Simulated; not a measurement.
# Sb, a composed functional: a self-consistent calculation at fixed positions

Program: an electronic-structure code (development build), plane waves with its own PAW datasets. The system is an isolated atom, molecule or cluster in a periodic box.

## Input

Lengths are in Å, energies in eV and positions fractional. Keys for the starting density, mixing and convergence are left out.

```yaml
crystal:
  lattice:
    - [10.168075, 0.0, 0.0]
    - [0.0, 8.269222, 0.0]
    - [0.0, 0.0, 11.999658]
  atoms:
    - { symbol: Sb, position: [0.916354, 0.152481, 0.606623] }
kpoints:
  mp_grid: { grid: [1, 1, 1], shift: [0.0, 0.0, 0.0] }
magnetization:
  spin_polarized: false
scf:
  occupations: { method: fermi_dirac }
  lower_state_search: "off"
hamiltonian:
  pseudopotentials: { kind: paw }
  xc:
    exchange: { pbe: { weight: 1.0, kappa: 0.903, mu: 0.1444 } }
    correlation: pbesol
basis:
  ecutwfc: 420
```

## Result

- Free energy: -6424.2984 eV per cell, -6424.2984 eV per atom (its zero depends on the PAW datasets)
- Energy extrapolated to zero smearing: -6424.0905 eV per cell
- Valence electrons: 15
- k-points at the start of the run: 1
- Spin: not polarised

Electrons near each atom are the smooth valence density's integral over a sphere (radii in Å: Sb 1.40). The spheres may overlap, only waves up to 11 Å⁻¹ are summed, and the values aren't ionic charges.

| Atom | Electrons |
|---|---|
| Sb 1 | 12.80 |

Long-wave Fourier components of the smooth valence density, as its integral over the cell times exp(-iG·r), in electrons:

| h k l | d, Å | Re | Im |
|---|---|---|---|
| 0 0 1 | 12.000 | -11.3 | 8.91 |
| 1 0 0 | 10.168 | 12.2 | 7.08 |
| 0 1 0 | 8.269 | 7.89 | -11.2 |
| 1 0 1 | 7.758 | -13.4 | 1.95 |
| 1 0 -1 | 7.758 | -4.97 | -12.6 |
| 0 1 1 | 6.809 | 0.75 | 13.2 |
| 0 1 -1 | 6.809 | -12.6 | 3.75 |
| 1 1 0 | 6.415 | 11.8 | -5.44 |
| 1 -1 0 | 6.415 | 1.13 | 12.9 |
| 0 0 2 | 6.000 | 2.91 | -12.4 |
| 1 1 1 | 5.658 | -5.65 | 11.2 |
| 1 1 -1 | 5.658 | -12.1 | -2.94 |
| 1 -1 1 | 5.658 | -8.59 | -9.09 |
| 1 -1 -1 | 5.658 | 6.88 | -10.4 |

This state isn't known to be the ground state.
